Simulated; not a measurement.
# O6V4, r2SCAN: a self-consistent calculation at fixed positions

Program: an electronic-structure code (development build), plane waves with its own PAW datasets. The cell is strained, with displaced atoms. It was generated, and needn't be a real material.

## Input

Lengths are in Å, energies in eV and positions fractional. Keys for the starting density, mixing and convergence are left out.

```yaml
crystal:
  lattice:
    - [4.49935459, 2.56062216, 0.01575037]
    - [4.42652458, -2.43540464, -0.02897635]
    - [5.78972543, 0.03956985, -4.93516606]
  atoms:
    - { symbol: O, position: [0.17166928, 0.48280569, 0.26266957] }
    - { symbol: O, position: [0.50706996, 0.80455054, 0.25023675] }
    - { symbol: O, position: [0.81156516, 0.51087559, 0.74742634] }
    - { symbol: O, position: [0.49902076, 0.19392365, 0.75000677] }
    - { symbol: O, position: [0.20447411, 0.83476691, 0.72208299] }
    - { symbol: O, position: [0.81415582, 0.17164436, 0.23873988] }
    - { symbol: V, position: [0.8101682, 0.79285337, 0.92604225] }
    - { symbol: V, position: [0.2292257, 0.2314986, 0.53699806] }
    - { symbol: V, position: [0.25880775, 0.18666634, 0.05286226] }
    - { symbol: V, position: [0.76750323, 0.77926218, 0.45199911] }
kpoints:
  mp_grid: { grid: [5, 5, 4], shift: [0.5, 0.5, 0.0] }
magnetization:
  spin_polarized: false
scf:
  occupations: { method: fermi_dirac, width: 0.1289 }
  lower_state_search: "off"
hamiltonian:
  pseudopotentials: { kind: paw }
  xc: r2scan
basis:
  ecutwfc: 500
```

## Result

- Free energy: -15077.6516 eV per cell, -1507.7652 eV per atom (its zero depends on the PAW datasets)
- Energy extrapolated to zero smearing: -15077.4725 eV per cell
- Valence electrons: 88
- k-points at the start of the run: 51
- Spin: not polarised

Electrons near each atom are the smooth valence density's integral over a sphere (radii in Å: O 0.95, V 1.40). The spheres may overlap, only waves up to 11 Å⁻¹ are summed, and the values aren't ionic charges.

| Atom | Electrons |
|---|---|
| O 1 | 5.74 |
| O 2 | 5.70 |
| O 3 | 5.68 |
| O 4 | 5.73 |
| O 5 | 6.36 |
| O 6 | 6.15 |
| V 7 | 13.87 |
| V 8 | 14.57 |
| V 9 | 13.61 |
| V 10 | 14.30 |

Long-wave Fourier components of the smooth valence density, as the integral over the cell of the density times exp(-iG·r), in electrons:

| h k l | d, Å | Re | Im |
|---|---|---|---|
| 0 0 1 | 4.926 | -2.05 | 0.54 |
| 1 1 1 | 4.306 | 0.89 | 2.55 |
| 1 0 1 | 4.191 | -1.74 | 1.31 |
| 0 1 1 | 4.135 | 1.37 | -1.04 |
| 1 0 0 | 3.839 | 2.93 | -0.35 |
| 1 1 2 | 3.767 | -38.4 | -2.12 |
| 0 1 0 | 3.720 | 7.38 | 0.04 |
| 1 1 0 | 2.889 | -28.6 | 1.58 |
| 0 1 2 | 2.804 | -10.5 | -2.76 |
| 1 0 2 | 2.790 | -13.6 | -0.60 |
| 2 1 2 | 2.587 | -6.66 | -0.83 |
| 1 2 2 | 2.524 | -13.3 | -0.69 |
| 1 -1 0 | 2.497 | 17.4 | -3.05 |
| 1 0 -1 | 2.491 | 1.17 | -0.08 |

This state isn't known to be the ground state.
